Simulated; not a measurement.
# Os8La4, LDA with spin-orbit coupling: a self-consistent calculation at fixed positions

Program: an electronic-structure code (development build), plane waves with its own PAW datasets. The cell is a known structure type with other elements put in, then strained and with its atoms displaced. It was generated, and needn't be a real material.

## Input

Lengths are in Å, energies in eV and positions fractional. Keys for the starting density, mixing and convergence are left out.

```yaml
crystal:
  lattice:
    - [5.539447, -0.004138, -0.006691]
    - [-2.773307, 4.814013, 0.014623]
    - [-0.010994, 0.021396, 9.165318]
  atoms:
    - { symbol: Os, position: [0.800748, 0.631972, 0.236996] }
    - { symbol: Os, position: [0.141776, 0.792138, 0.763062] }
    - { symbol: Os, position: [0.358646, 0.090092, 0.226101] }
    - { symbol: Os, position: [0.18474, 0.36752, 0.735782] }
    - { symbol: Os, position: [0.829334, 0.171158, 0.22371] }
    - { symbol: Os, position: [0.663818, 0.795443, 0.741709] }
    - { symbol: La, position: [0.305293, 0.611814, 0.06616] }
    - { symbol: La, position: [0.631929, 0.328794, 0.572007] }
    - { symbol: La, position: [0.346857, 0.706744, 0.446226] }
    - { symbol: La, position: [0.651351, 0.301908, 0.958858] }
    - { symbol: Os, position: [0.953794, 0.997544, 0.981552] }
    - { symbol: Os, position: [0.005723, 0.009372, 0.519995] }
kpoints:
  mp_grid: { grid: [4, 4, 2], shift: [0.5, 0.5, 0.0] }
magnetization:
  noncollinear: true
  spin_orbit: true
scf:
  occupations: { method: fermi_dirac }
hamiltonian:
  pseudopotentials: { kind: paw_fr }
  xc: lda
basis:
  ecutwfc: 420
```

## Result

- Free energy: -113495.1804 eV per cell, -9457.9317 eV per atom (its zero depends on the PAW datasets)
- Energy extrapolated to zero smearing: -113494.9706 eV per cell
- Valence electrons: 172
- k-points at the start of the run: 16
- Spin: spinor wavefunctions, with every site's spin moment under 0.01 μB

Electrons near each atom are the smooth valence density's integral over a sphere (radii in Å: Os 1.40, La 1.40). The spheres may overlap, only waves up to 11 Å⁻¹ are summed, and the values aren't ionic charges.

| Atom | Electrons |
|---|---|
| Os 1 | 14.72 |
| Os 2 | 14.86 |
| Os 3 | 14.93 |
| Os 4 | 14.95 |
| Os 5 | 14.96 |
| Os 6 | 14.95 |
| La 7 | 8.44 |
| La 8 | 8.37 |
| La 9 | 8.37 |
| La 10 | 8.48 |
| Os 11 | 14.83 |
| Os 12 | 14.73 |

Long-wave Fourier components of the smooth valence density, as its integral over the cell times exp(-iG·r), in electrons:

| h k l | d, Å | Re | Im |
|---|---|---|---|
| 0 0 1 | 9.165 | 5.47 | 3.47 |
| 0 1 0 | 4.812 | 18.7 | 4.33 |
| 1 -1 0 | 4.804 | 15.4 | 0.93 |
| 1 0 0 | 4.798 | 17.7 | 4.38 |
| 0 0 2 | 4.583 | -28.2 | -14.3 |
| 0 1 1 | 4.269 | -13.7 | -8.35 |
| 1 -1 -1 | 4.263 | 11.9 | -10.1 |
| 0 1 -1 | 4.252 | 14.7 | 2.66 |
| 1 0 1 | 4.251 | 16.3 | 11.3 |
| 1 0 -1 | 4.250 | -12.6 | -1.19 |
| 1 -1 1 | 4.247 | -17.2 | 12.2 |
| 0 1 2 | 3.326 | 1.80 | -5.84 |
| 1 -1 -2 | 3.323 | 7.89 | 6.73 |
| 1 0 2 | 3.314 | 6.83 | 0.87 |

This state isn't known to be the ground state.
